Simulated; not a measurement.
# Cr8Ta4, PBE: a self-consistent calculation at fixed positions

Program: an electronic-structure code (development build), plane waves with its own PAW datasets. The cell is disordered. It was generated, and needn't be a real material.

## Input

Lengths are in Å, energies in eV and positions fractional. Keys for the starting density, mixing and convergence are left out.

```yaml
crystal:
  lattice:
    - [5.136788, -0.797414, -0.4591]
    - [0.089737, 5.267922, 0.206894]
    - [0.319354, -0.011725, 6.605639]
  atoms:
    - { symbol: Cr, position: [0.951829, 0.250063, 0.20233] }
    - { symbol: Cr, position: [0.676846, 0.463285, 0.837596] }
    - { symbol: Cr, position: [0.386972, 0.735749, 0.701918] }
    - { symbol: Cr, position: [0.514011, 0.743707, 0.056007] }
    - { symbol: Cr, position: [0.209073, 0.402538, 0.924662] }
    - { symbol: Cr, position: [0.502045, 0.181254, 0.121549] }
    - { symbol: Ta, position: [0.374727, 0.488786, 0.376735] }
    - { symbol: Ta, position: [0.04067, 0.731302, 0.139937] }
    - { symbol: Ta, position: [0.060657, 0.963951, 0.499884] }
    - { symbol: Ta, position: [0.846183, 0.037185, 0.854547] }
    - { symbol: Cr, position: [0.577961, 0.114807, 0.533893] }
    - { symbol: Cr, position: [0.945748, 0.434373, 0.555546] }
kpoints:
  mp_grid: { grid: [4, 4, 3], shift: [0.5, 0.0, 0.0] }
magnetization:
  spin_polarized: false
scf:
  occupations: { method: cold, width: 0.1779 }
  lower_state_search: "off"
hamiltonian:
  pseudopotentials: { kind: paw }
  xc: pbe
basis:
  ecutwfc: 420
```

## Result

- Free energy: -66741.0599 eV per cell, -5561.7550 eV per atom (its zero depends on the PAW datasets)
- Energy extrapolated to zero smearing: -66741.0533 eV per cell
- Valence electrons: 164
- k-points at the start of the run: 24
- Spin: not polarised

Electrons near each atom are the smooth valence density's integral over a sphere (radii in Å: Cr 1.40, Ta 1.40). The spheres may overlap, only waves up to 11 Å⁻¹ are summed, and the values aren't ionic charges.

| Atom | Electrons |
|---|---|
| Cr 1 | 14.00 |
| Cr 2 | 13.88 |
| Cr 3 | 13.93 |
| Cr 4 | 14.09 |
| Cr 5 | 14.01 |
| Cr 6 | 13.77 |
| Ta 7 | 11.50 |
| Ta 8 | 11.52 |
| Ta 9 | 11.46 |
| Ta 10 | 11.65 |
| Cr 11 | 13.78 |
| Cr 12 | 13.76 |

Long-wave Fourier components of the smooth valence density, as its integral over the cell times exp(-iG·r), in electrons:

| h k l | d, Å | Re | Im |
|---|---|---|---|
| 0 0 1 | 6.604 | 9.57 | 2.96 |
| 0 1 0 | 5.218 | -11.7 | -12.3 |
| 1 0 0 | 5.164 | -5.48 | 0.60 |
| 0 1 1 | 4.162 | -15.2 | -1.56 |
| 1 0 -1 | 4.139 | -1.01 | 8.50 |
| 0 1 -1 | 4.030 | 1.39 | 9.09 |
| 1 0 1 | 4.001 | -15.5 | -4.53 |
| 1 -1 0 | 3.954 | -14.9 | 19.2 |
| 1 -1 -1 | 3.473 | 17.0 | 10.8 |
| 1 1 0 | 3.441 | 12.6 | 0.82 |
| 1 -1 1 | 3.317 | 7.50 | 6.79 |
| 0 0 2 | 3.302 | 14.0 | -14.1 |
| 1 1 -1 | 3.054 | -13.4 | -5.50 |
| 1 1 1 | 3.050 | 5.30 | 5.67 |

This state isn't known to be the ground state.
